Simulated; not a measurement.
# S8Mn2Gd4, LDA: a self-consistent calculation at fixed positions

Program: an electronic-structure code (development build), plane waves with its own PAW datasets. The cell is a known structure type with other elements put in, then strained and with its atoms displaced. It was generated, and needn't be a real material.

## Input

Lengths are in Å, energies in eV and positions fractional. Keys for the starting density, mixing and convergence are left out.

```yaml
crystal:
  lattice:
    - [0.056946, 5.640367, 5.874037]
    - [5.570633, -0.09062, 6.021603]
    - [5.420807, 5.638107, 0.059207]
  atoms:
    - { symbol: S, position: [0.348424, 0.409038, 0.335903] }
    - { symbol: S, position: [0.372164, 0.866491, 0.850529] }
    - { symbol: S, position: [0.325105, 0.438796, 0.860773] }
    - { symbol: S, position: [0.875048, 0.410866, 0.822217] }
    - { symbol: S, position: [0.924572, 0.360364, 0.38247] }
    - { symbol: S, position: [0.935753, 0.842976, 0.836796] }
    - { symbol: S, position: [0.345009, 0.866471, 0.381592] }
    - { symbol: S, position: [0.859506, 0.917198, 0.369009] }
    - { symbol: Mn, position: [0.983488, 0.962053, 0.052237] }
    - { symbol: Mn, position: [0.254997, 0.293154, 0.219072] }
    - { symbol: Gd, position: [0.626396, 0.628401, 0.614305] }
    - { symbol: Gd, position: [0.110635, 0.666938, 0.586494] }
    - { symbol: Gd, position: [0.620358, 0.558942, 0.154409] }
    - { symbol: Gd, position: [0.611694, 0.140189, 0.620672] }
kpoints:
  mp_grid: { grid: [3, 3, 3], shift: [0.0, 0.0, 0.5] }
magnetization:
  spin_polarized: false
scf:
  occupations: { method: fermi_dirac }
  lower_state_search: "off"
hamiltonian:
  pseudopotentials: { kind: paw }
  xc: lda
basis:
  ecutwfc: 420
```

## Result

- Free energy: -51131.8373 eV per cell, -3652.2741 eV per atom (its zero depends on the PAW datasets)
- Energy extrapolated to zero smearing: -51129.9941 eV per cell
- Valence electrons: 150
- k-points at the start of the run: 14
- Spin: not polarised

Electrons near each atom are the smooth valence density's integral over a sphere (radii in Å: S 1.32, Mn 1.40, Gd 1.40). The spheres may overlap, only waves up to 11 Å⁻¹ are summed, and the values aren't ionic charges.

| Atom | Electrons |
|---|---|
| S 1 | 5.46 |
| S 2 | 5.21 |
| S 3 | 5.25 |
| S 4 | 5.26 |
| S 5 | 5.30 |
| S 6 | 5.29 |
| S 7 | 5.22 |
| S 8 | 5.54 |
| Mn 9 | 14.25 |
| Mn 10 | 14.52 |
| Gd 11 | 15.88 |
| Gd 12 | 16.08 |
| Gd 13 | 15.83 |
| Gd 14 | 15.78 |

Long-wave Fourier components of the smooth valence density, as its integral over the cell times exp(-iG·r), in electrons:

| h k l | d, Å | Re | Im |
|---|---|---|---|
| 0 1 0 | 6.709 | -16.3 | 11.8 |
| 1 1 1 | 6.568 | -1.75 | -9.80 |
| 1 0 0 | 6.485 | -4.54 | 4.79 |
| 0 0 1 | 6.474 | -14.4 | 0.46 |
| 1 1 0 | 5.915 | 10.4 | 9.80 |
| 1 0 1 | 5.684 | -2.12 | -5.81 |
| 0 1 1 | 5.464 | -7.44 | -0.90 |
| 0 1 -1 | 4.129 | 22.3 | -9.20 |
| 1 2 1 | 4.088 | 19.0 | 0.80 |
| 2 1 1 | 4.068 | 23.9 | 6.38 |
| 1 -1 0 | 3.971 | 21.6 | -6.67 |
| 1 0 -1 | 3.943 | 21.9 | -1.15 |
| 1 1 2 | 3.907 | 22.2 | -0.80 |
| 1 2 0 | 3.584 | 23.3 | 40.9 |

This state isn't known to be the ground state.
